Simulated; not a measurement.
# Cu8Er8, PBE: a self-consistent calculation at fixed positions

Program: an electronic-structure code (development build), plane waves with its own PAW datasets. The cell is strained, with displaced atoms. It was generated, and needn't be a real material.

## Input

Lengths are in Å, energies in eV and positions fractional. Keys for the starting density, mixing and convergence are left out.

```yaml
crystal:
  lattice:
    - [6.906197, 0.003896, -0.002405]
    - [3.455792, 6.91109, 3.443123]
    - [-0.002405, -0.006638, 6.901926]
  atoms:
    - { symbol: Cu, position: [0.030675, 0.967121, 0.993835] }
    - { symbol: Cu, position: [0.521889, 0.009352, 0.993822] }
    - { symbol: Cu, position: [0.507483, 0.953554, 0.547037] }
    - { symbol: Cu, position: [0.251633, 0.483565, 0.293666] }
    - { symbol: Cu, position: [0.977407, 0.041801, 0.493065] }
    - { symbol: Cu, position: [0.729198, 0.493652, 0.260236] }
    - { symbol: Cu, position: [0.753158, 0.477425, 0.795631] }
    - { symbol: Cu, position: [0.234562, 0.494204, 0.788948] }
    - { symbol: Er, position: [0.119927, 0.2317, 0.133976] }
    - { symbol: Er, position: [0.615241, 0.252631, 0.098487] }
    - { symbol: Er, position: [0.666934, 0.215351, 0.633285] }
    - { symbol: Er, position: [0.334361, 0.800851, 0.363277] }
    - { symbol: Er, position: [0.164082, 0.239384, 0.623886] }
    - { symbol: Er, position: [0.828086, 0.760635, 0.380904] }
    - { symbol: Er, position: [0.869386, 0.737737, 0.876756] }
    - { symbol: Er, position: [0.379081, 0.723999, 0.886899] }
kpoints:
  mp_grid: { grid: [3, 3, 3], shift: [0.5, 0.0, 0.0] }
magnetization:
  spin_polarized: false
scf:
  occupations: { method: fermi_dirac }
  lower_state_search: "off"
hamiltonian:
  pseudopotentials: { kind: paw }
  xc: pbe
basis:
  ecutwfc: 420
```

## Result

- Free energy: -149691.6716 eV per cell, -9355.7295 eV per atom (its zero depends on the PAW datasets)
- Energy extrapolated to zero smearing: -149689.5061 eV per cell
- Valence electrons: 328
- k-points at the start of the run: 14
- Spin: not polarised

Electrons near each atom are the smooth valence density's integral over a sphere (radii in Å: Cu 1.40, Er 1.40). The spheres may overlap, only waves up to 11 Å⁻¹ are summed, and the values aren't ionic charges.

| Atom | Electrons |
|---|---|
| Cu 1 | 18.48 |
| Cu 2 | 18.52 |
| Cu 3 | 18.61 |
| Cu 4 | 18.38 |
| Cu 5 | 18.58 |
| Cu 6 | 18.40 |
| Cu 7 | 18.50 |
| Cu 8 | 18.44 |
| Er 9 | 20.09 |
| Er 10 | 20.12 |
| Er 11 | 20.11 |
| Er 12 | 20.11 |
| Er 13 | 20.06 |
| Er 14 | 20.05 |
| Er 15 | 20.09 |
| Er 16 | 20.10 |

Long-wave Fourier components of the smooth valence density, as the integral over the cell of the density times exp(-iG·r), in electrons:

| h k l | d, Å | Re | Im |
|---|---|---|---|
| 0 1 0 | 6.912 | 8.98 | -3.38 |
| 1 1 0 | 6.181 | -1.55 | -5.78 |
| 0 0 1 | 6.180 | 7.81 | 5.87 |
| 1 0 0 | 6.175 | -2.37 | 3.28 |
| 0 1 1 | 6.170 | -10.7 | 2.03 |
| 1 0 -1 | 4.884 | 0.41 | 3.11 |
| 1 1 1 | 4.880 | -0.90 | 1.70 |
| 1 1 -1 | 3.993 | 16.2 | 12.5 |
| 1 0 1 | 3.988 | -8.36 | -1.54 |
| 1 2 1 | 3.986 | -11.9 | 20.2 |
| 1 -1 -1 | 3.985 | 2.66 | -8.66 |
| 0 1 -1 | 3.836 | -12.4 | 1.37 |
| 1 2 0 | 3.835 | 4.45 | -12.8 |
| 1 -1 0 | 3.831 | -0.21 | 5.69 |

This state isn't known to be the ground state. Spin polarisation was switched off, and a magnetic state may lie much lower.
